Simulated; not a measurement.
# MnNiSi, r2SCAN +U: a self-consistent calculation at fixed positions

Program: an electronic-structure code (development build), plane waves with its own PAW datasets. The cell is a known structure type with other elements put in, at an estimated volume. It was generated, and needn't be a real material.

## Input

Lengths are in Å, energies in eV and positions fractional. Keys for the starting density, mixing and convergence are left out.

```yaml
crystal:
  lattice:
    - [0.0, 2.791538, 2.791538]
    - [2.791538, 0.0, 2.791538]
    - [2.791538, 2.791538, 0.0]
  atoms:
    - { symbol: Mn, position: [0.25, 0.25, 0.25] }
    - { symbol: Ni, position: [0.5, 0.5, 0.5] }
    - { symbol: Si, position: [0.0, 0.0, 0.0] }
kpoints:
  mp_grid: { grid: [6, 6, 6], shift: [0.0, 0.0, 0.0] }
magnetization:
  spin_polarized: false
scf:
  occupations: { method: cold, width: 0.1565 }
  lower_state_search: "off"
hamiltonian:
  pseudopotentials: { kind: paw }
  xc: r2scan
  hubbard:
    projectors: all-electron-ortho-atomic
    sites:
      - { species: Mn, l: d, u_eff: 2.9 }
      - { species: Ni, l: d, u_eff: 1.22 }
basis:
  ecutwfc: 500
```

## Result

- Free energy: -10383.3124 eV per cell, -3461.1041 eV per atom (its zero depends on the PAW datasets)
- Energy extrapolated to zero smearing: -10383.3160 eV per cell
- Valence electrons: 37
- k-points at the start of the run: 16
- Spin: not polarised

Electrons near each atom are the smooth valence density's integral over a sphere (radii in Å: Mn 1.40, Ni 1.38, Si 1.40). The spheres may overlap, only waves up to 11 Å⁻¹ are summed, and the values aren't ionic charges.

| Atom | Electrons |
|---|---|
| Mn 1 | 14.83 |
| Ni 2 | 17.69 |
| Si 3 | 3.43 |

Eigenvalues of the Hubbard occupation matrices (for one spin):

- Mn 1 3d: 0.21 0.21 0.84 0.84 0.84
- Ni 2 3d: 0.87 0.87 0.90 0.90 0.90

Long-wave Fourier components of the smooth valence density, as the integral over the cell of the density times exp(-iG·r), in electrons:

| h k l | d, Å | Re | Im |
|---|---|---|---|
| 0 0 1 | 3.223 | -12.8 | -10.8 |
| 0 1 0 | 3.223 | -12.8 | -10.8 |
| 1 0 0 | 3.223 | -12.8 | -10.8 |
| 1 1 1 | 3.223 | -12.8 | 10.8 |
| 0 1 1 | 2.792 | 4.03 | 0.00 |
| 1 0 1 | 2.792 | 4.03 | 0.00 |
| 1 1 0 | 2.792 | 4.03 | 0.00 |
| 0 1 -1 | 1.974 | 17.7 | 0.00 |
| 1 0 -1 | 1.974 | 17.7 | 0.00 |
| 1 1 2 | 1.974 | 17.7 | 0.00 |
| 1 2 1 | 1.974 | 17.7 | 0.00 |
| 1 -1 0 | 1.974 | 17.7 | 0.00 |
| 2 1 1 | 1.974 | 17.7 | 0.00 |
| 0 1 2 | 1.683 | -9.12 | 6.03 |

This state isn't known to be the ground state. Spin polarisation was switched off, and a magnetic state may lie much lower.
